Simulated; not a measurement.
# EuSi2Au2, r2SCAN +U with spin-orbit coupling: a self-consistent calculation at fixed positions

Program: an electronic-structure code (development build), plane waves with its own PAW datasets. The cell is a known structure type with other elements put in, at an estimated volume. It was generated, and needn't be a real material.

## Input

Lengths are in Å, energies in eV and positions fractional. Keys for the starting density, mixing and convergence are left out.

```yaml
crystal:
  lattice:
    - [0.0, 4.284055, 0.0]
    - [4.284055, 0.0, 0.0]
    - [2.142027, 2.142027, -5.131526]
  atoms:
    - { symbol: Eu, position: [0.0, 0.0, 0.0], spin: 7, spin_axis: [0.35946, 0.35946, -0.86115] }
    - { symbol: Si, position: [0.39, 0.39, 0.22] }
    - { symbol: Si, position: [0.61, 0.61, 0.78] }
    - { symbol: Au, position: [0.75, 0.25, 0.5] }
    - { symbol: Au, position: [0.25, 0.75, 0.5] }
kpoints:
  mp_grid: { grid: [5, 5, 4], shift: [0.0, 0.0, 0.5] }
magnetization:
  noncollinear: true
  spin_orbit: true
scf:
  occupations: { method: cold, width: 0.1955 }
hamiltonian:
  pseudopotentials: { kind: paw_fr }
  xc: r2scan
  hubbard:
    projectors: all-electron-ortho-atomic
    sites: [{ species: Eu, l: f, u_eff: 7.34 }]
basis:
  ecutwfc: 500
```

## Result

- Free energy: -36319.3047 eV per cell, -7263.8609 eV per atom (its zero depends on the PAW datasets)
- Energy extrapolated to zero smearing: -36319.3061 eV per cell
- Valence electrons: 63
- k-points at the start of the run: 30
- Spin: spinor wavefunctions
- Total spin moment of the cell: about (2.5, 2.5, -6.0) μB

Electrons near each atom are the smooth valence density's integral over a sphere (radii in Å: Eu 1.40, Si 1.40, Au 1.40). The spheres may overlap, only waves up to 11 Å⁻¹ are summed, and the values aren't ionic charges. The spin moments are the program's own, under a smooth weight round each atom that overlaps its neighbours', so an atom can show some of a neighbour's spin and they needn't add up to the total.

| Atom | Electrons | Spin moment (x, y, z), μB |
|---|---|---|
| Eu 1 | 14.91 | 2.35, 2.35, -5.64 |
| Si 2 | 3.59 | 0.00, 0.00, 0.01 |
| Si 3 | 3.59 | 0.00, 0.00, 0.01 |
| Au 4 | 18.02 | 0.00, 0.00, 0.00 |
| Au 5 | 18.02 | 0.00, 0.00, 0.00 |

Eigenvalues of the Hubbard occupation matrices (spin and orbital together):

- Eu 1 4f: 0.00 0.00 0.00 0.00 0.00 0.00 0.00 0.99 0.99 0.99 0.99 0.99 1.00 1.00

Long-wave Fourier components of the smooth valence density, as its integral over the cell times exp(-iG·r), in electrons:

| h k l | d, Å | Re | Im |
|---|---|---|---|
| 0 0 1 | 5.131 | -17.2 | 0.00 |
| 0 1 0 | 3.953 | 8.99 | 0.00 |
| 1 0 0 | 3.953 | 8.99 | 0.00 |
| 0 1 1 | 3.953 | 8.99 | 0.00 |
| 1 0 1 | 3.953 | 8.99 | 0.00 |
| 1 -1 0 | 3.029 | -11.6 | 0.00 |
| 1 1 1 | 3.029 | -11.6 | 0.00 |
| 0 1 -1 | 2.673 | 9.40 | 0.00 |
| 1 0 -1 | 2.673 | 9.40 | 0.00 |
| 0 1 2 | 2.673 | 9.40 | 0.00 |
| 1 0 2 | 2.673 | 9.40 | 0.00 |
| 1 1 0 | 2.609 | 29.2 | 0.00 |
| 1 -1 1 | 2.609 | 29.2 | 0.00 |
| 1 -1 -1 | 2.609 | 29.2 | 0.00 |

This state isn't known to be the ground state.
